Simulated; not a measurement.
# Mn2V4O8, r2SCAN: a self-consistent calculation at fixed positions

Program: an electronic-structure code (development build), plane waves with its own PAW datasets. The cell is a known structure type with other elements put in, at an estimated volume. It was generated, and needn't be a real material.

## Input

Lengths are in Å, energies in eV and positions fractional. Keys for the starting density, mixing and convergence are left out.

```yaml
crystal:
  lattice:
    - [0.0, 4.1607039, 4.1607039]
    - [4.1607039, 0.0, 4.1607039]
    - [4.1607039, 4.1607039, 0.0]
  atoms:
    - { symbol: Mn, position: [0.125, 0.125, 0.125] }
    - { symbol: Mn, position: [0.875, 0.875, 0.875] }
    - { symbol: V, position: [0.5, 0.5, 0.5] }
    - { symbol: V, position: [0.0, 0.5, 0.5] }
    - { symbol: V, position: [0.5, 0.5, 0.0] }
    - { symbol: V, position: [0.5, 0.0, 0.5] }
    - { symbol: O, position: [0.2614, 0.2614, 0.2614] }
    - { symbol: O, position: [0.2842, 0.7386, 0.7386] }
    - { symbol: O, position: [0.2614, 0.2614, 0.7158] }
    - { symbol: O, position: [0.7386, 0.2842, 0.7386] }
    - { symbol: O, position: [0.7158, 0.2614, 0.2614] }
    - { symbol: O, position: [0.7386, 0.7386, 0.7386] }
    - { symbol: O, position: [0.2614, 0.7158, 0.2614] }
    - { symbol: O, position: [0.7386, 0.7386, 0.2842] }
kpoints:
  mp_grid: { grid: [4, 4, 4], shift: [0.0, 0.0, 0.0] }
magnetization:
  spin_polarized: false
scf:
  occupations: { method: methfessel_paxton, width: 0.0154 }
  lower_state_search: "off"
hamiltonian:
  pseudopotentials: { kind: paw }
  xc: r2scan
basis:
  ecutwfc: 500
```

## Result

- Free energy: -24029.4964 eV per cell, -1716.3926 eV per atom (its zero depends on the PAW datasets)
- Energy extrapolated to zero smearing: -24029.4963 eV per cell
- Valence electrons: 130
- k-points at the start of the run: 8
- Spin: not polarised

Electrons near each atom are the smooth valence density's integral over a sphere (radii in Å: Mn 1.40, V 1.40, O 0.95). The spheres may overlap, only waves up to 11 Å⁻¹ are summed, and the values aren't ionic charges.

| Atom | Electrons |
|---|---|
| Mn 1 | 14.84 |
| Mn 2 | 14.84 |
| V 3 | 13.06 |
| V 4 | 13.06 |
| V 5 | 13.06 |
| V 6 | 13.06 |
| O 7 | 5.81 |
| O 8 | 5.81 |
| O 9 | 5.81 |
| O 10 | 5.81 |
| O 11 | 5.81 |
| O 12 | 5.81 |
| O 13 | 5.81 |
| O 14 | 5.81 |

Long-wave Fourier components of the smooth valence density, as its integral over the cell times exp(-iG·r), in electrons:

| h k l | d, Å | Re | Im |
|---|---|---|---|
| 0 0 1 | 4.804 | -7.82 | 0.00 |
| 0 1 0 | 4.804 | -7.82 | 0.00 |
| 1 0 0 | 4.804 | -7.82 | 0.00 |
| 1 1 1 | 4.804 | 7.82 | 0.00 |
| 0 1 -1 | 2.942 | 21.2 | 0.00 |
| 1 0 -1 | 2.942 | 21.2 | 0.00 |
| 1 1 2 | 2.942 | -21.2 | 0.00 |
| 1 2 1 | 2.942 | -21.2 | 0.00 |
| 1 -1 0 | 2.942 | 21.2 | 0.00 |
| 2 1 1 | 2.942 | -21.2 | 0.00 |
| 0 1 2 | 2.509 | -26.4 | 0.00 |
| 0 2 1 | 2.509 | -26.4 | 0.00 |
| 1 0 2 | 2.509 | -26.4 | 0.00 |
| 1 1 -1 | 2.509 | 26.4 | 0.00 |

This state isn't known to be the ground state.
